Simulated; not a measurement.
# Li2Dy2P2S8, a composed functional: a self-consistent calculation at fixed positions

Program: an electronic-structure code (development build), plane waves with its own PAW datasets. The cell is a known structure type with other elements put in, at an estimated volume. It was generated, and needn't be a real material.

## Input

Lengths are in Å, energies in eV and positions fractional. Keys for the starting density, mixing and convergence are left out.

```yaml
crystal:
  lattice:
    - [-9.908302, 0.0, 0.0]
    - [0.0, -4.886495, 3.046095]
    - [0.0, 4.886495, 3.046095]
  atoms:
    - { symbol: Li, position: [0.5, 0.608, 0.608] }
    - { symbol: Li, position: [0.0, 0.608, 0.608] }
    - { symbol: Dy, position: [0.5, 0.1139, 0.1139] }
    - { symbol: Dy, position: [0.0, 0.1139, 0.1139] }
    - { symbol: P, position: [0.25, 0.4124, 0.8548] }
    - { symbol: P, position: [0.75, 0.8548, 0.4124] }
    - { symbol: S, position: [0.75, 0.9205, 0.7949] }
    - { symbol: S, position: [0.25, 0.7949, 0.9205] }
    - { symbol: S, position: [0.25, 0.4136, 0.2176] }
    - { symbol: S, position: [0.75, 0.2176, 0.4136] }
    - { symbol: S, position: [0.5797, 0.6631, 0.2139] }
    - { symbol: S, position: [0.4203, 0.2139, 0.6631] }
    - { symbol: S, position: [0.9203, 0.6631, 0.2139] }
    - { symbol: S, position: [0.0797, 0.2139, 0.6631] }
kpoints:
  mp_grid: { grid: [2, 4, 4], shift: [0.5, 0.5, 0.5] }
magnetization:
  spin_polarized: false
scf:
  occupations: { method: fermi_dirac }
  lower_state_search: standard
hamiltonian:
  pseudopotentials: { kind: paw }
  xc: { exchange: r2scan, correlation: pbe }
basis:
  ecutwfc: 500
```

## Result

- Free energy: -30415.3283 eV per cell, -2172.5234 eV per atom (its zero depends on the PAW datasets)
- Energy extrapolated to zero smearing: -30414.9670 eV per cell
- Valence electrons: 104
- k-points at the start of the run: 6
- Spin: not polarised

Electrons near each atom are the smooth valence density's integral over a sphere (radii in Å: Li 1.40, Dy 1.40, P 1.39, S 1.32). The spheres may overlap, only waves up to 11 Å⁻¹ are summed, and the values aren't ionic charges.

| Atom | Electrons |
|---|---|
| Li 1 | 2.51 |
| Li 2 | 2.51 |
| Dy 3 | 17.78 |
| Dy 4 | 17.78 |
| P 5 | 5.46 |
| P 6 | 5.46 |
| S 7 | 5.49 |
| S 8 | 5.49 |
| S 9 | 5.49 |
| S 10 | 5.49 |
| S 11 | 5.50 |
| S 12 | 5.50 |
| S 13 | 5.50 |
| S 14 | 5.50 |

Long-wave Fourier components of the smooth valence density, as its integral over the cell times exp(-iG·r), in electrons:

| h k l | d, Å | Re | Im |
|---|---|---|---|
| 0 0 1 | 5.170 | 20.1 | -19.3 |
| 0 1 0 | 5.170 | 20.1 | -19.3 |
| 2 0 0 | 4.954 | 22.2 | 0.00 |
| 0 1 -1 | 4.886 | 23.1 | 0.00 |
| 1 0 1 | 4.583 | 7.30 | -8.31 |
| 1 0 -1 | 4.583 | -7.30 | -8.31 |
| 1 1 0 | 4.583 | -7.30 | 8.31 |
| 1 -1 0 | 4.583 | 7.30 | 8.31 |
| 1 1 -1 | 4.383 | 2.52 | 0.00 |
| 1 -1 1 | 4.383 | -2.52 | 0.00 |
| 2 0 1 | 3.577 | 15.9 | -17.0 |
| 2 0 -1 | 3.577 | 15.9 | 17.0 |
| 2 1 0 | 3.577 | 15.9 | -17.0 |
| 2 -1 0 | 3.577 | 15.9 | 17.0 |

This state isn't known to be the ground state.
